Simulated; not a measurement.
# Re8Sc4, PBE: a self-consistent calculation at fixed positions

Program: an electronic-structure code (development build), plane waves with its own PAW datasets. The cell matches entry 1522214 of the Crystallography Open Database, at 1.003 times its volume per atom.

## Input

Lengths are in Å, energies in eV and positions fractional. Keys for the starting density, mixing and convergence are left out.

```yaml
crystal:
  lattice:
    - [5.276813, 0.0, 0.0]
    - [-2.638406, 4.569854, 0.0]
    - [0.0, 0.0, 8.601475]
  atoms:
    - { symbol: Re, position: [0.0, 0.0, 0.0] }
    - { symbol: Re, position: [0.0, 0.0, 0.5] }
    - { symbol: Sc, position: [0.3333, 0.6667, 0.063] }
    - { symbol: Sc, position: [0.6666, 0.3333, 0.563] }
    - { symbol: Sc, position: [0.3333, 0.6667, 0.437] }
    - { symbol: Sc, position: [0.6667, 0.3334, 0.937] }
    - { symbol: Re, position: [0.833, 0.666, 0.25] }
    - { symbol: Re, position: [0.167, 0.833, 0.75] }
    - { symbol: Re, position: [0.334, 0.167, 0.25] }
    - { symbol: Re, position: [0.167, 0.334, 0.75] }
    - { symbol: Re, position: [0.833, 0.167, 0.25] }
    - { symbol: Re, position: [0.666, 0.833, 0.75] }
kpoints:
  mp_grid: { grid: [4, 4, 2], shift: [0.0, 0.0, 0.0] }
magnetization:
  spin_polarized: false
scf:
  occupations: { method: fermi_dirac }
  lower_state_search: "off"
hamiltonian:
  pseudopotentials: { kind: paw }
  xc: pbe
basis:
  ecutwfc: 420
```

## Result

- Free energy: -95491.6778 eV per cell, -7957.6398 eV per atom (its zero depends on the PAW datasets)
- Energy extrapolated to zero smearing: -95491.5103 eV per cell
- Valence electrons: 164
- k-points at the start of the run: 14
- Spin: not polarised

Electrons near each atom are the smooth valence density's integral over a sphere (radii in Å: Re 1.40, Sc 1.40). The spheres may overlap, only waves up to 11 Å⁻¹ are summed, and the values aren't ionic charges.

| Atom | Electrons |
|---|---|
| Re 1 | 13.89 |
| Re 2 | 13.89 |
| Sc 3 | 9.60 |
| Sc 4 | 9.60 |
| Sc 5 | 9.60 |
| Sc 6 | 9.60 |
| Re 7 | 13.89 |
| Re 8 | 13.89 |
| Re 9 | 13.89 |
| Re 10 | 13.89 |
| Re 11 | 13.89 |
| Re 12 | 13.89 |

Long-wave Fourier components of the smooth valence density, as its integral over the cell times exp(-iG·r), in electrons:

| h k l | d, Å | Re | Im |
|---|---|---|---|
| 0 1 0 | 4.570 | 17.2 | 0.00 |
| 1 0 0 | 4.570 | 17.2 | 0.00 |
| 1 -1 0 | 4.570 | 17.2 | -0.01 |
| 0 0 2 | 4.301 | -21.2 | 0.00 |
| 0 1 1 | 4.036 | -7.96 | 0.00 |
| 0 1 -1 | 4.036 | 7.95 | 0.00 |
| 1 0 1 | 4.036 | 7.96 | 0.00 |
| 1 0 -1 | 4.036 | -7.95 | 0.00 |
| 1 -1 1 | 4.036 | -7.96 | 0.00 |
| 1 -1 -1 | 4.036 | 7.96 | 0.00 |
| 0 1 2 | 3.132 | -0.43 | 0.00 |
| 0 1 -2 | 3.132 | -0.43 | 0.00 |
| 1 0 2 | 3.132 | -0.43 | 0.00 |
| 1 0 -2 | 3.132 | -0.43 | 0.00 |

This state isn't known to be the ground state.
